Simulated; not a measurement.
# K4FAs2, revPBE0: a self-consistent calculation at fixed positions

Program: an electronic-structure code (development build), plane waves with its own PAW datasets. The cell is a known structure type with other elements put in, at an estimated volume. It was generated, and needn't be a real material.

## Input

Lengths are in Å, energies in eV and positions fractional. Keys for the starting density, mixing and convergence are left out.

```yaml
crystal:
  lattice:
    - [5.636577, 0.0, 0.0]
    - [-2.818289, 4.88142, 0.0]
    - [-2.818289, 1.62714, 8.985591]
  atoms:
    - { symbol: K, position: [0.20859, 0.79141, 0.62577] }
    - { symbol: K, position: [0.79141, 0.20859, 0.37423] }
    - { symbol: K, position: [0.39171, 0.60829, 0.17513] }
    - { symbol: K, position: [0.60829, 0.39171, 0.82487] }
    - { symbol: F, position: [0.0, 0.0, 0.0] }
    - { symbol: As, position: [0.0892, 0.9108, 0.2676] }
    - { symbol: As, position: [0.9108, 0.0892, 0.7324] }
kpoints:
  mp_grid: { grid: [2, 2, 1], shift: [0, 0, 0] }
magnetization:
  spin_polarized: false
scf:
  occupations: { method: fermi_dirac }
hamiltonian:
  pseudopotentials: { kind: paw }
  xc: revpbe0
basis:
  ecutwfc: 420
```

## Result

The hybrid ran on the mesh above. Its free energy and density were then corrected to a 4×4×2 mesh, by adding the change that a revPBE run showed between the two meshes.

- Free energy: -16695.2784 eV per cell, -2385.0398 eV per atom (its zero depends on the PAW datasets)
- Valence electrons: 73
- k-points at the start of the run: 3
- Spin: not polarised

Electrons near each atom are the smooth valence density's integral over a sphere (radii in Å: K 1.40, F 0.96, As 1.40). The spheres may overlap, only waves up to 11 Å⁻¹ are summed, and the values aren't ionic charges.

| Atom | Electrons |
|---|---|
| K 1 | 7.85 |
| K 2 | 7.85 |
| K 3 | 7.83 |
| K 4 | 7.83 |
| F 5 | 6.62 |
| As 6 | 13.80 |
| As 7 | 13.80 |

Long-wave Fourier components of the smooth valence density, as its integral over the cell times exp(-iG·r), in electrons:

| h k l | d, Å | Re | Im |
|---|---|---|---|
| 0 0 1 | 8.986 | -0.50 | 0.00 |
| 0 1 0 | 4.803 | 21.0 | 0.00 |
| 1 0 0 | 4.803 | 21.0 | 0.00 |
| 1 -1 -1 | 4.803 | 21.0 | 0.00 |
| 0 1 1 | 4.590 | 8.57 | 0.00 |
| 1 0 -1 | 4.590 | 8.57 | 0.00 |
| 1 -1 0 | 4.590 | 8.55 | 0.00 |
| 0 0 2 | 4.493 | -26.4 | 0.00 |
| 1 0 1 | 3.953 | -13.6 | 0.00 |
| 0 1 -1 | 3.953 | -13.6 | 0.00 |
| 1 -1 -2 | 3.953 | -13.5 | 0.00 |
| 0 1 2 | 3.619 | 7.31 | 0.00 |
| 1 0 -2 | 3.619 | 7.31 | 0.00 |
| 1 -1 1 | 3.619 | 7.30 | 0.00 |

This state isn't known to be the ground state.
